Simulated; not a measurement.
# Al7As2Ni2, PBE with spin-orbit coupling: a self-consistent calculation at fixed positions

Program: an electronic-structure code (development build), plane waves with its own PAW datasets. The cell is a known structure type with other elements put in, at an estimated volume. It was generated, and needn't be a real material.

## Input

Lengths are in Å, energies in eV and positions fractional. Keys for the starting density, mixing and convergence are left out.

```yaml
crystal:
  lattice:
    - [0.0, 3.287614, 0.0]
    - [6.572744, -1.643807, 4.042376]
    - [6.572744, 1.643807, -4.042376]
  atoms:
    - { symbol: Al, position: [0.3195, 0.8195, 0.1805] }
    - { symbol: Al, position: [0.94043, 0.12545, 0.24459] }
    - { symbol: Al, position: [0.94043, 0.75541, 0.87455] }
    - { symbol: Al, position: [0.58675, 0.73215, 0.55865] }
    - { symbol: Al, position: [0.58675, 0.44135, 0.26785] }
    - { symbol: Al, position: [0.73555, 0.10356, 0.63246] }
    - { symbol: Al, position: [0.73555, 0.36754, 0.89644] }
    - { symbol: As, position: [0.0836, 0.0836, 0.9164] }
    - { symbol: As, position: [0.9824, 0.4824, 0.5176] }
    - { symbol: Ni, position: [0.2472, 0.985, 0.4906] }
    - { symbol: Ni, position: [0.2472, 0.5094, 0.015] }
kpoints:
  mp_grid: { grid: [6, 3, 3], shift: [0.5, 0.5, 0.5] }
magnetization:
  noncollinear: true
  spin_orbit: true
scf:
  occupations: { method: gaussian, width: 0.0106 }
hamiltonian:
  pseudopotentials: { kind: paw_fr }
  xc: pbe
basis:
  ecutwfc: 420
```

## Result

- Free energy: -25156.4622 eV per cell, -2286.9511 eV per atom (its zero depends on the PAW datasets)
- Energy extrapolated to zero smearing: -25156.4620 eV per cell
- Valence electrons: 87
- k-points at the start of the run: 18
- Spin: spinor wavefunctions, with every site's spin moment under 0.01 μB

Electrons near each atom are the smooth valence density's integral over a sphere (radii in Å: Al 1.40, As 1.40, Ni 1.38). The spheres may overlap, only waves up to 11 Å⁻¹ are summed, and the values aren't ionic charges.

| Atom | Electrons |
|---|---|
| Al 1 | 1.93 |
| Al 2 | 2.22 |
| Al 3 | 2.22 |
| Al 4 | 2.13 |
| Al 5 | 2.13 |
| Al 6 | 2.21 |
| Al 7 | 2.21 |
| As 8 | 14.29 |
| As 9 | 14.26 |
| Ni 10 | 18.06 |
| Ni 11 | 18.06 |

Long-wave Fourier components of the smooth valence density, as its integral over the cell times exp(-iG·r), in electrons:

| h k l | d, Å | Re | Im |
|---|---|---|---|
| 0 0 1 | 6.887 | -1.30 | 4.74 |
| 0 1 0 | 6.887 | -1.30 | -4.74 |
| 0 1 1 | 6.573 | -8.48 | 0.00 |
| 0 1 -1 | 4.042 | -13.5 | -8.74 |
| 0 1 2 | 3.852 | -1.28 | 13.1 |
| 0 2 1 | 3.852 | -1.28 | -13.1 |
| 0 0 2 | 3.443 | 43.5 | 5.86 |
| 0 2 0 | 3.443 | 43.5 | -5.86 |
| 0 2 2 | 3.286 | 46.6 | 0.00 |
| 1 0 1 | 3.189 | -2.36 | 0.01 |
| 1 -1 0 | 3.189 | -2.36 | 0.01 |
| 1 0 0 | 3.045 | 19.2 | -30.1 |
| 1 -1 1 | 3.045 | 19.2 | 30.0 |
| 1 0 2 | 2.763 | 16.8 | -21.5 |

This state isn't known to be the ground state.
